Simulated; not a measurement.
# Cu6P2, PBE0: a self-consistent calculation at fixed positions

Program: an electronic-structure code (development build), plane waves with its own PAW datasets. The cell is strained, with displaced atoms. It was generated, and needn't be a real material.

## Input

Lengths are in Å, energies in eV and positions fractional. Keys for the starting density, mixing and convergence are left out.

```yaml
crystal:
  lattice:
    - [4.11828, 0.000475, 0.000727]
    - [-2.058728, 3.566988, 0.000574]
    - [0.001276, 0.0019, 7.236603]
  atoms:
    - { symbol: Cu, position: [0.01109, 0.01844, 0.207423] }
    - { symbol: Cu, position: [0.984541, 0.968548, 0.806753] }
    - { symbol: P, position: [0.342169, 0.67684, 0.275616] }
    - { symbol: P, position: [0.672551, 0.352741, 0.699402] }
    - { symbol: Cu, position: [0.333254, 0.644903, 0.577596] }
    - { symbol: Cu, position: [0.653041, 0.329536, 0.417328] }
    - { symbol: Cu, position: [0.333015, 0.629564, 0.961935] }
    - { symbol: Cu, position: [0.692879, 0.340543, 0.020455] }
kpoints:
  mp_grid: { grid: [3, 3, 2], shift: [0, 0, 0] }
magnetization:
  spin_polarized: false
scf:
  occupations: { method: fermi_dirac }
hamiltonian:
  pseudopotentials: { kind: paw }
  xc: pbe0
basis:
  ecutwfc: 420
```

## Result

The hybrid ran on the mesh above. Its free energy and density were then corrected to a 5×5×3 mesh, by adding the change that a PBE run showed between the two meshes.

- Free energy: -41258.0614 eV per cell, -5157.2577 eV per atom (its zero depends on the PAW datasets)
- Valence electrons: 124
- k-points at the start of the run: 10
- Spin: not polarised

Electrons near each atom are the smooth valence density's integral over a sphere (radii in Å: Cu 1.40, P 1.39). The spheres may overlap, only waves up to 11 Å⁻¹ are summed, and the values aren't ionic charges.

| Atom | Electrons |
|---|---|
| Cu 1 | 18.60 |
| Cu 2 | 18.60 |
| P 3 | 4.83 |
| P 4 | 4.99 |
| Cu 5 | 18.76 |
| Cu 6 | 18.87 |
| Cu 7 | 18.77 |
| Cu 8 | 18.65 |

Long-wave Fourier components of the smooth valence density, as its integral over the cell times exp(-iG·r), in electrons:

| h k l | d, Å | Re | Im |
|---|---|---|---|
| 0 0 1 | 7.237 | 12.9 | 0.82 |
| 0 0 2 | 3.618 | 16.3 | 5.34 |
| 0 1 0 | 3.567 | -7.90 | -1.67 |
| 1 0 0 | 3.567 | -1.31 | 0.91 |
| 1 -1 0 | 3.566 | 2.21 | 1.99 |
| 0 1 1 | 3.200 | -11.4 | -3.19 |
| 1 0 1 | 3.200 | 22.5 | 1.45 |
| 1 -1 1 | 3.199 | -5.24 | 1.91 |
| 0 1 -1 | 3.199 | 23.3 | 2.83 |
| 1 -1 -1 | 3.199 | 19.8 | 0.89 |
| 1 0 -1 | 3.199 | -0.04 | 2.64 |
| 0 1 2 | 2.541 | -35.3 | -2.29 |
| 1 0 2 | 2.541 | -49.9 | -0.11 |
| 1 -1 2 | 2.540 | -25.5 | 3.59 |

This state isn't known to be the ground state.
